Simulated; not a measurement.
# Li8Tm4Cl4, a composed functional: a self-consistent calculation at fixed positions

Program: an electronic-structure code (development build), plane waves with its own PAW datasets. The cell is a known structure type with other elements put in, at an estimated volume. It was generated, and needn't be a real material.

## Input

Lengths are in Å, energies in eV and positions fractional. Keys for the starting density, mixing and convergence are left out.

```yaml
crystal:
  lattice:
    - [6.531746, 0.0, 0.0]
    - [0.0, 7.604804, 0.0]
    - [0.0, -9.0e-06, 7.008253]
  atoms:
    - { symbol: Li, position: [0.37857, 0.35009, 0.04479] }
    - { symbol: Li, position: [0.18766, 0.10327, 0.60473] }
    - { symbol: Li, position: [0.12143, 0.64992, 0.5448] }
    - { symbol: Li, position: [0.31234, 0.89673, 0.10473] }
    - { symbol: Li, position: [0.87857, 0.14992, 0.95521] }
    - { symbol: Li, position: [0.68766, 0.39673, 0.39527] }
    - { symbol: Li, position: [0.62143, 0.85008, 0.45521] }
    - { symbol: Li, position: [0.81234, 0.60327, 0.89527] }
    - { symbol: Tm, position: [0.21346, 0.62605, 0.90368] }
    - { symbol: Tm, position: [0.28654, 0.37395, 0.40368] }
    - { symbol: Tm, position: [0.71346, 0.87395, 0.09632] }
    - { symbol: Tm, position: [0.78654, 0.12605, 0.59632] }
    - { symbol: Cl, position: [0.21708, 0.12225, 0.92598] }
    - { symbol: Cl, position: [0.28292, 0.87775, 0.42598] }
    - { symbol: Cl, position: [0.71708, 0.37775, 0.07402] }
    - { symbol: Cl, position: [0.78292, 0.62225, 0.57403] }
kpoints:
  mp_grid: { grid: [3, 3, 3], shift: [0.5, 0.5, 0.0] }
magnetization:
  spin_polarized: false
scf:
  occupations: { method: fermi_dirac }
  lower_state_search: standard
hamiltonian:
  pseudopotentials: { kind: paw }
  xc: { exchange: r2scan, correlation: pbesol }
basis:
  ecutwfc: 500
```

## Result

- Free energy: -57724.0105 eV per cell, -3607.7507 eV per atom (its zero depends on the PAW datasets)
- Energy extrapolated to zero smearing: -57723.3437 eV per cell
- Valence electrons: 144
- k-points at the start of the run: 8
- Spin: not polarised

Electrons near each atom are the smooth valence density's integral over a sphere (radii in Å: Li 1.40, Tm 1.40, Cl 1.28). The spheres may overlap, only waves up to 11 Å⁻¹ are summed, and the values aren't ionic charges.

| Atom | Electrons |
|---|---|
| Li 1 | 3.16 |
| Li 2 | 3.08 |
| Li 3 | 3.16 |
| Li 4 | 3.08 |
| Li 5 | 3.16 |
| Li 6 | 3.08 |
| Li 7 | 3.16 |
| Li 8 | 3.08 |
| Tm 9 | 20.92 |
| Tm 10 | 20.92 |
| Tm 11 | 20.92 |
| Tm 12 | 20.92 |
| Cl 13 | 6.34 |
| Cl 14 | 6.34 |
| Cl 15 | 6.34 |
| Cl 16 | 6.34 |

Long-wave Fourier components of the smooth valence density, as its integral over the cell times exp(-iG·r), in electrons:

| h k l | d, Å | Re | Im |
|---|---|---|---|
| 0 1 1 | 5.154 | 0.00 | 29.9 |
| 0 1 -1 | 5.154 | 0.00 | 29.9 |
| 1 1 0 | 4.955 | 0.00 | 35.2 |
| 1 -1 0 | 4.955 | 0.00 | 35.2 |
| 1 0 1 | 4.778 | 0.00 | 16.1 |
| 1 0 -1 | 4.778 | 0.00 | -16.1 |
| 1 1 1 | 4.046 | -5.53 | 21.0 |
| 1 1 -1 | 4.046 | -5.53 | -21.0 |
| 1 -1 1 | 4.046 | -5.53 | -21.0 |
| 1 -1 -1 | 4.046 | -5.53 | 21.0 |
| 0 2 0 | 3.802 | -0.63 | 0.00 |
| 0 0 2 | 3.504 | 43.1 | 0.00 |
| 0 2 1 | 3.342 | 51.8 | 0.00 |
| 0 2 -1 | 3.342 | -51.8 | 0.00 |

This state isn't known to be the ground state.
